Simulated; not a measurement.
# Si4As8, a composed functional: a self-consistent calculation at fixed positions

Program: an electronic-structure code (development build), plane waves with its own PAW datasets. The cell is strained, with displaced atoms. It was generated, and needn't be a real material.

## Input

Lengths are in Å, energies in eV and positions fractional. Keys for the starting density, mixing and convergence are left out.

```yaml
crystal:
  lattice:
    - [6.053702, -0.041708, 0.026687]
    - [-0.041708, 6.083077, -0.072659]
    - [0.026687, -0.072659, 6.044544]
  atoms:
    - { symbol: Si, position: [0.960754, 0.972383, 0.020073] }
    - { symbol: Si, position: [0.514669, 0.006363, 0.503092] }
    - { symbol: Si, position: [0.491587, 0.498465, 0.002545] }
    - { symbol: Si, position: [0.999548, 0.512405, 0.467603] }
    - { symbol: As, position: [0.394108, 0.390446, 0.405962] }
    - { symbol: As, position: [0.113062, 0.613361, 0.869837] }
    - { symbol: As, position: [0.869547, 0.135186, 0.602438] }
    - { symbol: As, position: [0.623268, 0.883029, 0.132953] }
    - { symbol: As, position: [0.588349, 0.610335, 0.614905] }
    - { symbol: As, position: [0.888821, 0.354992, 0.110448] }
    - { symbol: As, position: [0.115402, 0.877541, 0.360039] }
    - { symbol: As, position: [0.390129, 0.097784, 0.919292] }
kpoints:
  mp_grid: { grid: [3, 3, 3], shift: [0.5, 0.5, 0.5] }
magnetization:
  spin_polarized: false
scf:
  occupations: { method: fermi_dirac }
  lower_state_search: "off"
hamiltonian:
  pseudopotentials: { kind: paw }
  xc: { exchange: { slater: 0.16, pbe: 0.84 }, correlation: pbe }
basis:
  ecutwfc: 420
```

## Result

- Free energy: -41211.3931 eV per cell, -3434.2828 eV per atom (its zero depends on the PAW datasets)
- Energy extrapolated to zero smearing: -41211.3470 eV per cell
- Valence electrons: 136
- k-points at the start of the run: 14
- Spin: not polarised

Electrons near each atom are the smooth valence density's integral over a sphere (radii in Å: Si 1.40, As 1.40). The spheres may overlap, only waves up to 11 Å⁻¹ are summed, and the values aren't ionic charges.

| Atom | Electrons |
|---|---|
| Si 1 | 3.64 |
| Si 2 | 3.44 |
| Si 3 | 3.32 |
| Si 4 | 3.41 |
| As 5 | 14.37 |
| As 6 | 14.08 |
| As 7 | 14.09 |
| As 8 | 14.43 |
| As 9 | 14.34 |
| As 10 | 14.16 |
| As 11 | 14.19 |
| As 12 | 14.10 |

Long-wave Fourier components of the smooth valence density, as its integral over the cell times exp(-iG·r), in electrons:

| h k l | d, Å | Re | Im |
|---|---|---|---|
| 0 1 0 | 6.081 | 0.33 | -0.69 |
| 1 0 0 | 6.053 | -2.29 | 1.24 |
| 0 0 1 | 6.043 | -0.25 | -4.02 |
| 0 1 -1 | 4.339 | 5.29 | 6.51 |
| 1 -1 0 | 4.320 | -3.99 | 4.46 |
| 1 0 1 | 4.295 | 3.57 | -2.37 |
| 1 1 0 | 4.261 | 4.96 | 1.36 |
| 1 0 -1 | 4.258 | 1.70 | 0.72 |
| 0 1 1 | 4.236 | 5.52 | -6.19 |
| 1 -1 1 | 3.553 | -31.2 | -4.89 |
| 1 1 -1 | 3.500 | -31.6 | -2.74 |
| 1 -1 -1 | 3.476 | -28.3 | -0.41 |
| 1 1 1 | 3.465 | -32.8 | -1.64 |
| 0 2 0 | 3.041 | 10.5 | 0.56 |

This state isn't known to be the ground state.
